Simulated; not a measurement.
# Sb2Au2Na4, PBE with spin-orbit coupling: a self-consistent calculation at fixed positions

Program: an electronic-structure code (development build), plane waves with its own PAW datasets. The cell is a known structure type with other elements put in, at an estimated volume, with no exact symmetry. It was generated, and needn't be a real material.

## Input

Lengths are in Å, energies in eV and positions fractional. Keys for the starting density, mixing and convergence are left out.

```yaml
crystal:
  lattice:
    - [4.65566198, 3.79449139, 0.02945508]
    - [4.6116397, -3.74047248, -0.01496781]
    - [-0.00911942, -0.03431279, -5.82948998]
  atoms:
    - { symbol: Sb, position: [0.225618, 0.766529, 0.751131] }
    - { symbol: Sb, position: [0.822866, 0.209543, 0.23329] }
    - { symbol: Au, position: [0.488049, 0.479854, 0.961453] }
    - { symbol: Au, position: [0.492252, 0.505645, 0.467829] }
    - { symbol: Na, position: [0.646094, 0.872467, 0.792383] }
    - { symbol: Na, position: [0.372405, 0.011738, 0.200028] }
    - { symbol: Na, position: [0.01413, 0.631786, 0.208724] }
    - { symbol: Na, position: [0.981527, 0.295124, 0.764525] }
kpoints:
  mp_grid: { grid: [3, 3, 3], shift: [0.0, 0.0, 0.0] }
magnetization:
  noncollinear: true
  spin_orbit: true
scf:
  occupations: { method: fermi_dirac, width: 0.1428 }
hamiltonian:
  pseudopotentials: { kind: paw_fr }
  xc: pbe
basis:
  ecutwfc: 420
```

## Result

- Free energy: -45295.6424 eV per cell, -5661.9553 eV per atom (its zero depends on the PAW datasets)
- Energy extrapolated to zero smearing: -45295.6104 eV per cell
- Valence electrons: 104
- k-points at the start of the run: 14
- Spin: spinor wavefunctions, with every site's spin moment under 0.01 μB

Electrons near each atom are the smooth valence density's integral over a sphere (radii in Å: Sb 1.40, Au 1.40, Na 1.40). The spheres may overlap, only waves up to 11 Å⁻¹ are summed, and the values aren't ionic charges.

| Atom | Electrons |
|---|---|
| Sb 1 | 13.41 |
| Sb 2 | 13.19 |
| Au 3 | 18.00 |
| Au 4 | 17.86 |
| Na 5 | 8.35 |
| Na 6 | 8.26 |
| Na 7 | 8.29 |
| Na 8 | 8.28 |

Long-wave Fourier components of the smooth valence density, as the integral over the cell of the density times exp(-iG·r), in electrons:

| h k l | d, Å | Re | Im |
|---|---|---|---|
| 1 0 0 | 5.880 | -20.0 | -2.39 |
| 0 0 1 | 5.829 | 8.68 | 1.04 |
| 0 1 0 | 5.813 | -22.5 | 2.20 |
| 1 1 0 | 4.633 | 34.5 | -4.21 |
| 1 0 -1 | 4.163 | -8.40 | 3.43 |
| 0 1 1 | 4.131 | -11.8 | -2.81 |
| 1 0 1 | 4.117 | 9.28 | -2.61 |
| 0 1 -1 | 4.101 | 17.1 | 0.06 |
| 1 -1 0 | 3.767 | -2.29 | 8.10 |
| 1 1 -1 | 3.632 | -7.98 | -0.20 |
| 1 1 1 | 3.622 | 0.03 | 3.75 |
| 1 -1 -1 | 3.181 | 9.60 | -7.21 |
| 1 -1 1 | 3.147 | -16.7 | 4.40 |
| 2 0 0 | 2.940 | 20.2 | 7.76 |

This state isn't known to be the ground state.
